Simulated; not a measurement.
# Zr2Al4, a composed functional: a self-consistent calculation at fixed positions

Program: an electronic-structure code (development build), plane waves with its own PAW datasets. The cell is a known structure type with other elements put in, then strained and with its atoms displaced. It was generated, and needn't be a real material.

## Input

Lengths are in Å, energies in eV and positions fractional. Keys for the starting density, mixing and convergence are left out.

```yaml
crystal:
  lattice:
    - [0.085978, 3.65027, 3.481209]
    - [3.699107, 0.10252, 3.464668]
    - [3.741823, 3.676444, 0.059804]
  atoms:
    - { symbol: Zr, position: [0.001421, 0.949112, 0.02231] }
    - { symbol: Zr, position: [0.236578, 0.297686, 0.179283] }
    - { symbol: Al, position: [0.643132, 0.634832, 0.588715] }
    - { symbol: Al, position: [0.145722, 0.616974, 0.623117] }
    - { symbol: Al, position: [0.676665, 0.577939, 0.125473] }
    - { symbol: Al, position: [0.623519, 0.137587, 0.624207] }
kpoints:
  mp_grid: { grid: [5, 5, 5], shift: [0.5, 0.0, 0.0] }
magnetization:
  spin_polarized: false
scf:
  occupations: { method: fermi_dirac }
  lower_state_search: "off"
hamiltonian:
  pseudopotentials: { kind: paw }
  xc: { exchange: pbe, correlation: pbe }
basis:
  ecutwfc: 420
```

## Result

- Free energy: -10517.9968 eV per cell, -1752.9995 eV per atom (its zero depends on the PAW datasets)
- Energy extrapolated to zero smearing: -10517.9571 eV per cell
- Valence electrons: 36
- k-points at the start of the run: 63
- Spin: not polarised

Electrons near each atom are the smooth valence density's integral over a sphere (radii in Å: Zr 1.40, Al 1.40). The spheres may overlap, only waves up to 11 Å⁻¹ are summed, and the values aren't ionic charges.

| Atom | Electrons |
|---|---|
| Zr 1 | 10.36 |
| Zr 2 | 10.44 |
| Al 3 | 2.72 |
| Al 4 | 2.74 |
| Al 5 | 2.81 |
| Al 6 | 2.71 |

Long-wave Fourier components of the smooth valence density, as its integral over the cell times exp(-iG·r), in electrons:

| h k l | d, Å | Re | Im |
|---|---|---|---|
| 1 1 1 | 4.220 | 4.01 | 7.73 |
| 0 0 1 | 4.125 | 9.46 | -6.86 |
| 1 0 0 | 4.092 | 7.22 | -6.00 |
| 0 1 0 | 4.065 | 3.04 | -3.67 |
| 0 1 1 | 3.676 | -0.03 | 0.20 |
| 1 0 1 | 3.610 | 1.58 | -4.87 |
| 1 1 0 | 3.442 | -0.25 | 3.66 |
| 1 1 2 | 2.622 | 8.89 | 3.18 |
| 1 -1 0 | 2.531 | 8.76 | 0.12 |
| 1 2 1 | 2.527 | 8.83 | 1.97 |
| 2 1 1 | 2.518 | 9.08 | 2.18 |
| 1 0 -1 | 2.498 | 8.92 | -1.01 |
| 0 1 -1 | 2.465 | 7.36 | -1.11 |
| 1 2 2 | 2.233 | 5.01 | -2.29 |

This state isn't known to be the ground state.
